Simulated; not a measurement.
# O8P2In6Au4Bi4, r2SCAN: a self-consistent calculation at fixed positions

Program: an electronic-structure code (development build), plane waves with its own PAW datasets. The cell is a stack of two films. It was generated, and needn't be a real material.

## Input

Lengths are in Å, energies in eV and positions fractional. Keys for the starting density, mixing and convergence are left out.

```yaml
crystal:
  lattice:
    - [7.846992, 0.016658, 0.043799]
    - [-0.010379, -4.744834, 0.048277]
    - [0.075587, -0.133723, 13.279227]
  atoms:
    - { symbol: O, position: [0.767655, 0.267096, 0.064807] }
    - { symbol: O, position: [0.27119, 0.523076, 0.239652] }
    - { symbol: O, position: [0.272487, 0.192084, 0.084461] }
    - { symbol: O, position: [0.808448, 0.597825, 0.218411] }
    - { symbol: P, position: [0.765166, 0.915805, 0.275991] }
    - { symbol: P, position: [0.287898, 0.904528, 0.048812] }
    - { symbol: In, position: [0.028501, 0.417893, 0.157682] }
    - { symbol: In, position: [0.536842, 0.419611, 0.156981] }
    - { symbol: O, position: [0.970701, 0.061914, 0.228851] }
    - { symbol: O, position: [0.457997, 0.750979, 0.064012] }
    - { symbol: O, position: [0.074045, 0.753965, 0.07458] }
    - { symbol: O, position: [0.594949, 0.087588, 0.236197] }
    - { symbol: Au, position: [0.489154, 0.707244, 0.872898] }
    - { symbol: Au, position: [0.019728, 0.266174, 0.840671] }
    - { symbol: Au, position: [0.257379, 0.761806, 0.550209] }
    - { symbol: Au, position: [0.741278, 0.239843, 0.510068] }
    - { symbol: Bi, position: [0.81532, 0.743871, 0.725118] }
    - { symbol: Bi, position: [0.316556, 0.241463, 0.36611] }
    - { symbol: Bi, position: [0.953331, 0.734393, 0.387602] }
    - { symbol: Bi, position: [0.429092, 0.243111, 0.67606] }
    - { symbol: In, position: [0.194895, 0.742124, 0.784935] }
    - { symbol: In, position: [0.698781, 0.212176, 0.903534] }
    - { symbol: In, position: [0.55016, 0.736923, 0.478438] }
    - { symbol: In, position: [0.061339, 0.207726, 0.596799] }
kpoints:
  mp_grid: { grid: [3, 4, 2], shift: [0.5, 0.0, 0.0] }
magnetization:
  spin_polarized: false
scf:
  occupations: { method: gaussian, width: 0.0601 }
  lower_state_search: "off"
hamiltonian:
  pseudopotentials: { kind: paw }
  xc: r2scan
basis:
  ecutwfc: 500
```

## Result

- Free energy: -142027.5502 eV per cell, -5917.8146 eV per atom (its zero depends on the PAW datasets)
- Energy extrapolated to zero smearing: -142027.5461 eV per cell
- Valence electrons: 272
- k-points at the start of the run: 14
- Spin: not polarised

Electrons near each atom are the smooth valence density's integral over a sphere (radii in Å: O 0.95, P 1.39, In 1.40, Au 1.40, Bi 1.40). The spheres may overlap, only waves up to 11 Å⁻¹ are summed, and the values aren't ionic charges.

| Atom | Electrons |
|---|---|
| O 1 | 5.52 |
| O 2 | 5.61 |
| O 3 | 5.95 |
| O 4 | 5.76 |
| P 5 | 6.25 |
| P 6 | 7.59 |
| In 7 | 11.75 |
| In 8 | 11.50 |
| O 9 | 5.71 |
| O 10 | 5.89 |
| O 11 | 5.67 |
| O 12 | 5.84 |
| Au 13 | 17.80 |
| Au 14 | 17.84 |
| Au 15 | 17.94 |
| Au 16 | 17.80 |
| Bi 17 | 12.68 |
| Bi 18 | 12.71 |
| Bi 19 | 12.85 |
| Bi 20 | 12.72 |
| In 21 | 11.45 |
| In 22 | 11.37 |
| In 23 | 11.50 |
| In 24 | 11.42 |

Long-wave Fourier components of the smooth valence density, as its integral over the cell times exp(-iG·r), in electrons:

| h k l | d, Å | Re | Im |
|---|---|---|---|
| 0 0 1 | 13.277 | -10.4 | 6.84 |
| 1 0 0 | 7.847 | 0.07 | -5.26 |
| 1 0 1 | 6.789 | 2.38 | 2.52 |
| 1 0 -1 | 6.722 | -8.99 | 4.22 |
| 0 0 2 | 6.638 | -4.71 | -5.57 |
| 1 0 2 | 5.096 | -29.2 | 0.14 |
| 1 0 -2 | 5.040 | -5.92 | 3.96 |
| 0 1 0 | 4.744 | -11.1 | -6.95 |
| 0 1 1 | 4.496 | -19.3 | 3.32 |
| 0 1 -1 | 4.439 | -3.23 | -15.0 |
| 0 0 3 | 4.426 | -53.5 | 3.51 |
| 1 -1 0 | 4.068 | -15.0 | 13.6 |
| 1 1 0 | 4.052 | 19.8 | -9.23 |
| 2 0 0 | 3.923 | 7.47 | 0.50 |

This state isn't known to be the ground state.
